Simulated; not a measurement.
# SnMg2, a composed functional: a self-consistent calculation at fixed positions

Program: an electronic-structure code (development build), plane waves with its own PAW datasets. The cell matches entry 1523289 of the Crystallography Open Database, at 1.049 times its volume per atom.

## Input

Lengths are in Å, energies in eV and positions fractional. Keys for the starting density, mixing and convergence are left out.

```yaml
crystal:
  lattice:
    - [0.0, 3.424098, 3.424098]
    - [3.424098, 0.0, 3.424098]
    - [3.424098, 3.424098, 0.0]
  atoms:
    - { symbol: Sn, position: [0.0, 0.0, 0.0] }
    - { symbol: Mg, position: [0.25, 0.25, 0.25] }
    - { symbol: Mg, position: [0.75, 0.75, 0.75] }
kpoints:
  mp_grid: { grid: [5, 5, 5], shift: [0.0, 0.0, 0.0] }
magnetization:
  spin_polarized: false
scf:
  occupations: { method: fermi_dirac, width: 0.0275 }
  lower_state_search: "off"
hamiltonian:
  pseudopotentials: { kind: paw }
  xc: { exchange: { pbe: 0.44, rpw86: 0.56 }, correlation: pbe }
basis:
  ecutwfc: 420
```

## Result

- Free energy: -9910.9107 eV per cell, -3303.6369 eV per atom (its zero depends on the PAW datasets)
- Energy extrapolated to zero smearing: -9910.9098 eV per cell
- Valence electrons: 34
- k-points at the start of the run: 10
- Spin: not polarised

Electrons near each atom are the smooth valence density's integral over a sphere (radii in Å: Sn 1.40, Mg 1.40). The spheres may overlap, only waves up to 11 Å⁻¹ are summed, and the values aren't ionic charges.

| Atom | Electrons |
|---|---|
| Sn 1 | 12.39 |
| Mg 2 | 8.83 |
| Mg 3 | 8.83 |

Long-wave Fourier components of the smooth valence density, as its integral over the cell times exp(-iG·r), in electrons:

| h k l | d, Å | Re | Im |
|---|---|---|---|
| 0 0 1 | 3.954 | 10.1 | 0.00 |
| 0 1 0 | 3.954 | 10.1 | 0.00 |
| 1 0 0 | 3.954 | 10.1 | 0.00 |
| 1 1 1 | 3.954 | 10.1 | 0.00 |
| 0 1 1 | 3.424 | -5.79 | 0.00 |
| 1 0 1 | 3.424 | -5.79 | 0.00 |
| 1 1 0 | 3.424 | -5.79 | 0.00 |
| 1 -1 0 | 2.421 | 19.3 | 0.00 |
| 0 1 -1 | 2.421 | 19.3 | 0.00 |
| 1 0 -1 | 2.421 | 19.3 | 0.00 |
| 1 2 1 | 2.421 | 19.3 | 0.00 |
| 2 1 1 | 2.421 | 19.3 | 0.00 |
| 1 1 2 | 2.421 | 19.3 | 0.00 |
| 0 1 2 | 2.065 | 5.31 | 0.00 |

This state isn't known to be the ground state.
